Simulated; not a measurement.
# KNb, PBE with spin-orbit coupling: a self-consistent calculation at fixed positions

Program: an electronic-structure code (development build), plane waves with its own PAW datasets. The cell is a known structure type with other elements put in, at an estimated volume. It was generated, and needn't be a real material.

## Input

Lengths are in Å, energies in eV and positions fractional. Keys for the starting density, mixing and convergence are left out.

```yaml
crystal:
  lattice:
    - [0.0, 3.08152559, 3.08152559]
    - [3.08152559, 0.0, 3.08152559]
    - [3.08152559, 3.08152559, 0.0]
  atoms:
    - { symbol: K, position: [0.0, 0.0, 0.0] }
    - { symbol: Nb, position: [0.5, 0.5, 0.5], spin: 1, spin_axis: [0.70711, 0.70711, 0.0] }
kpoints:
  mp_grid: { grid: [5, 5, 5], shift: [0.0, 0.0, 0.0] }
magnetization:
  noncollinear: true
  spin_orbit: true
scf:
  occupations: { method: fermi_dirac, width: 0.0112 }
hamiltonian:
  pseudopotentials: { kind: paw_fr }
  xc: pbe
basis:
  ecutwfc: 420
```

## Result

- Free energy: -6085.3368 eV per cell, -3042.6684 eV per atom (its zero depends on the PAW datasets)
- Energy extrapolated to zero smearing: -6085.3361 eV per cell
- Valence electrons: 22
- k-points at the start of the run: 27
- Spin: spinor wavefunctions
- Total spin moment of the cell: about (1.9, 1.9, 0.0) μB

Electrons near each atom are the smooth valence density's integral over a sphere (radii in Å: K 1.40, Nb 1.40). The spheres may overlap, only waves up to 11 Å⁻¹ are summed, and the values aren't ionic charges. The spin moments are the program's own, under a smooth weight round each atom that overlaps its neighbours', so an atom can show some of a neighbour's spin and they needn't add up to the total.

| Atom | Electrons | Spin moment (x, y, z), μB |
|---|---|---|
| K 1 | 8.05 | 0.09, 0.09, 0.00 |
| Nb 2 | 11.08 | 1.06, 1.06, 0.00 |

Long-wave Fourier components of the smooth valence density, as its integral over the cell times exp(-iG·r), in electrons:

| h k l | d, Å | Re | Im |
|---|---|---|---|
| 0 0 1 | 3.558 | -2.20 | 0.00 |
| 0 1 0 | 3.558 | -2.20 | 0.00 |
| 1 0 0 | 3.558 | -2.20 | 0.00 |
| 1 1 1 | 3.558 | -2.20 | 0.00 |
| 0 1 1 | 3.082 | 12.0 | 0.00 |
| 1 0 1 | 3.082 | 12.0 | 0.00 |
| 1 1 0 | 3.082 | 12.0 | 0.00 |
| 0 1 -1 | 2.179 | 7.92 | 0.00 |
| 1 0 -1 | 2.179 | 7.92 | 0.00 |
| 1 1 2 | 2.179 | 7.92 | 0.00 |
| 1 2 1 | 2.179 | 7.92 | 0.00 |
| 1 -1 0 | 2.179 | 7.92 | 0.00 |
| 2 1 1 | 2.179 | 7.92 | 0.00 |
| 0 1 2 | 1.858 | -0.76 | 0.00 |

This state isn't known to be the ground state.
